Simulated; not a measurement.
# SmErS2, PBE +U: a self-consistent calculation at fixed positions

Program: an electronic-structure code (development build), plane waves with its own PAW datasets. The cell is a known structure type with other elements put in, at an estimated volume. It was generated, and needn't be a real material.

## Input

Lengths are in Å, energies in eV and positions fractional. Keys for the starting density, mixing and convergence are left out.

```yaml
crystal:
  lattice:
    - [1.92060757, 3.32658679, 0.0]
    - [-1.92060757, 3.32658679, 0.0]
    - [-1.92060757, 1.10885897, 7.01072858]
  atoms:
    - { symbol: Sm, position: [0.0, 0.0, 0.0], spin: 5.0 }
    - { symbol: Er, position: [0.5, 0.0, 0.5], spin: -3.0 }
    - { symbol: S, position: [0.23407, 0.53186, 0.70221] }
    - { symbol: S, position: [0.76593, 0.46814, 0.29779] }
kpoints:
  mp_grid: { grid: [6, 6, 3], shift: [0.0, 0.0, 0.0] }
magnetization:
  spin_polarized: true
scf:
  occupations: { method: fermi_dirac }
hamiltonian:
  pseudopotentials: { kind: paw }
  xc: pbe
  hubbard:
    projectors: all-electron-ortho-atomic
    sites:
      - { species: Er, l: f, u_eff: 3.83 }
      - { species: Sm, l: f, u_eff: 2.25 }
basis:
  ecutwfc: 420
```

## Result

- Free energy: -22142.9041 eV per cell, -5535.7260 eV per atom (its zero depends on the PAW datasets)
- Energy extrapolated to zero smearing: -22142.8572 eV per cell
- Valence electrons: 50
- k-points at the start of the run: 56 (the crystal's symmetry wasn't imposed)
- Spin: collinear
- Total spin moment of the cell: about 3.7 μB

Electrons near each atom are the smooth valence density's integral over a sphere (radii in Å: Sm 1.40, Er 1.40, S 1.32). The spheres may overlap, only waves up to 11 Å⁻¹ are summed, and the values aren't ionic charges. The spin moments are the program's own, from other spheres that don't overlap.

| Atom | Electrons | Spin moment, μB |
|---|---|---|
| Sm 1 | 13.80 | 5.87 |
| Er 2 | 20.11 | -2.63 |
| S 3 | 5.51 | -0.01 |
| S 4 | 5.51 | -0.01 |

Long-wave Fourier components of the smooth valence density, as its integral over the cell times exp(-iG·r), in electrons:

| h k l | d, Å | Re | Im |
|---|---|---|---|
| 0 0 1 | 7.011 | -9.12 | 0.00 |
| 0 0 2 | 3.505 | 20.3 | 0.00 |
| 0 1 1 | 3.286 | -5.13 | 0.00 |
| 1 0 0 | 3.286 | -5.12 | 0.00 |
| 1 1 0 | 3.286 | -5.12 | 0.00 |
| 0 1 0 | 3.172 | 18.5 | 0.00 |
| 1 0 -1 | 3.172 | 18.5 | 0.00 |
| 1 1 1 | 3.172 | 18.5 | 0.00 |
| 0 1 2 | 2.811 | 26.5 | 0.00 |
| 1 0 1 | 2.811 | 26.5 | 0.00 |
| 1 1 -1 | 2.811 | 26.5 | 0.00 |
| 0 1 -1 | 2.609 | -3.52 | 0.00 |
| 1 0 -2 | 2.609 | -3.53 | 0.00 |
| 1 1 2 | 2.609 | -3.53 | 0.00 |

This state isn't known to be the ground state. An open f shell has many self-consistent states, and a run often ends in a higher one.
